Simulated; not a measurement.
# O8As2Cs2, r2SCAN: a self-consistent calculation at fixed positions

Program: an electronic-structure code (development build), plane waves with its own PAW datasets. The cell is a known structure type with other elements put in, then strained and with its atoms displaced. It was generated, and needn't be a real material.

## Input

Lengths are in Å, energies in eV and positions fractional. Keys for the starting density, mixing and convergence are left out.

```yaml
crystal:
  lattice:
    - [-0.044581, 5.600525, -0.05547]
    - [5.582842, -0.044581, 0.046776]
    - [2.708856, 2.849449, -7.047687]
  atoms:
    - { symbol: O, position: [0.659742, 0.436518, 0.121617] }
    - { symbol: O, position: [0.191148, 0.453959, 0.623219] }
    - { symbol: O, position: [0.198446, 0.426679, 0.121823] }
    - { symbol: O, position: [0.194392, 0.928255, 0.61913] }
    - { symbol: O, position: [0.081445, 0.810832, 0.369704] }
    - { symbol: O, position: [0.551157, 0.788447, 0.879586] }
    - { symbol: O, position: [0.5522, 0.820457, 0.376359] }
    - { symbol: O, position: [0.563501, 0.341117, 0.87368] }
    - { symbol: As, position: [0.503572, 0.507365, 0.00459] }
    - { symbol: As, position: [0.252122, 0.755056, 0.496691] }
    - { symbol: Cs, position: [0.003935, 0.003121, 0.006275] }
    - { symbol: Cs, position: [0.742945, 0.254639, 0.499448] }
kpoints:
  mp_grid: { grid: [4, 4, 3], shift: [0.5, 0.5, 0.0] }
magnetization:
  spin_polarized: false
scf:
  occupations: { method: fermi_dirac, width: 0.0748 }
  lower_state_search: "off"
hamiltonian:
  pseudopotentials: { kind: paw }
  xc: r2scan
basis:
  ecutwfc: 500
```

## Result

- Free energy: -25635.4640 eV per cell, -2136.2887 eV per atom (its zero depends on the PAW datasets)
- Energy extrapolated to zero smearing: -25635.2644 eV per cell
- Valence electrons: 96
- k-points at the start of the run: 24
- Spin: not polarised

Electrons near each atom are the smooth valence density's integral over a sphere (radii in Å: O 0.95, As 1.40, Cs 1.40). The spheres may overlap, only waves up to 11 Å⁻¹ are summed, and the values aren't ionic charges.

| Atom | Electrons |
|---|---|
| O 1 | 6.00 |
| O 2 | 5.72 |
| O 3 | 5.74 |
| O 4 | 5.81 |
| O 5 | 5.75 |
| O 6 | 5.89 |
| O 7 | 5.79 |
| O 8 | 5.76 |
| As 9 | 19.49 |
| As 10 | 18.58 |
| Cs 11 | 6.70 |
| Cs 12 | 6.69 |

Long-wave Fourier components of the smooth valence density, as its integral over the cell times exp(-iG·r), in electrons:

| h k l | d, Å | Re | Im |
|---|---|---|---|
| 0 0 1 | 7.042 | 0.15 | -1.18 |
| 1 0 1 | 5.239 | -13.6 | 13.6 |
| 0 1 0 | 5.219 | -13.8 | 13.9 |
| 1 0 0 | 5.168 | -14.9 | -14.2 |
| 0 1 1 | 5.160 | -14.6 | -13.9 |
| 1 -1 0 | 3.984 | 0.68 | -0.23 |
| 1 1 1 | 3.922 | 1.49 | -1.17 |
| 1 0 2 | 3.633 | -19.4 | -18.5 |
| 0 1 -1 | 3.623 | -20.1 | -17.8 |
| 0 1 2 | 3.563 | -20.1 | 19.2 |
| 1 0 -1 | 3.563 | -18.6 | 19.2 |
| 0 0 2 | 3.521 | 30.1 | -0.46 |
| 1 -1 1 | 3.507 | 32.4 | 0.67 |
| 1 1 2 | 3.430 | 31.2 | -1.76 |

This state isn't known to be the ground state.
